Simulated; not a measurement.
# CuZr2Te3, PBEsol with spin-orbit coupling: a self-consistent calculation at fixed positions

Program: an electronic-structure code (development build), plane waves with its own PAW datasets. The cell is a known structure type with other elements put in, at an estimated volume. It was generated, and needn't be a real material.

## Input

Lengths are in Å, energies in eV and positions fractional. Keys for the starting density, mixing and convergence are left out.

```yaml
crystal:
  lattice:
    - [4.148641, 0.0, 0.0]
    - [0.0, 4.148641, 0.0]
    - [0.0, 0.0, 9.156721]
  atoms:
    - { symbol: Cu, position: [0.0, 0.0, 0.0] }
    - { symbol: Zr, position: [0.0, 0.5, 0.7365] }
    - { symbol: Zr, position: [0.5, 0.0, 0.2635] }
    - { symbol: Te, position: [0.5, 0.5, 0.0] }
    - { symbol: Te, position: [0.0, 0.5, 0.3835] }
    - { symbol: Te, position: [0.5, 0.0, 0.6165] }
kpoints:
  mp_grid: { grid: [4, 4, 2], shift: [0.5, 0.5, 0.0] }
magnetization:
  noncollinear: true
  spin_orbit: true
scf:
  occupations: { method: gaussian, width: 0.0301 }
hamiltonian:
  pseudopotentials: { kind: paw_fr }
  xc: pbesol
basis:
  ecutwfc: 420
```

## Result

- Free energy: -35563.7460 eV per cell, -5927.2910 eV per atom (its zero depends on the PAW datasets)
- Energy extrapolated to zero smearing: -35563.7460 eV per cell
- Valence electrons: 91
- k-points at the start of the run: 6
- Spin: spinor wavefunctions, with every site's spin moment under 0.01 μB

Electrons near each atom are the smooth valence density's integral over a sphere (radii in Å: Cu 1.40, Zr 1.40, Te 1.40). The spheres may overlap, only waves up to 11 Å⁻¹ are summed, and the values aren't ionic charges.

| Atom | Electrons |
|---|---|
| Cu 1 | 18.25 |
| Zr 2 | 9.78 |
| Zr 3 | 9.78 |
| Te 4 | 14.06 |
| Te 5 | 14.10 |
| Te 6 | 14.10 |

Long-wave Fourier components of the smooth valence density, as its integral over the cell times exp(-iG·r), in electrons:

| h k l | d, Å | Re | Im |
|---|---|---|---|
| 0 0 1 | 9.157 | 9.25 | 0.00 |
| 0 0 2 | 4.578 | 15.1 | 0.00 |
| 0 1 0 | 4.149 | 4.71 | 0.00 |
| 1 0 0 | 4.149 | 4.71 | 0.00 |
| 0 1 1 | 3.779 | 4.81 | 0.35 |
| 0 1 -1 | 3.779 | 4.81 | -0.35 |
| 1 0 1 | 3.779 | 4.81 | -0.35 |
| 1 0 -1 | 3.779 | 4.81 | 0.35 |
| 0 1 2 | 3.074 | 5.09 | -17.0 |
| 0 1 -2 | 3.074 | 5.09 | 17.0 |
| 1 0 2 | 3.074 | 5.09 | 17.0 |
| 1 0 -2 | 3.074 | 5.09 | -17.0 |
| 0 0 3 | 3.052 | 38.2 | 0.00 |
| 1 1 0 | 2.933 | -6.10 | 0.00 |

This state isn't known to be the ground state.
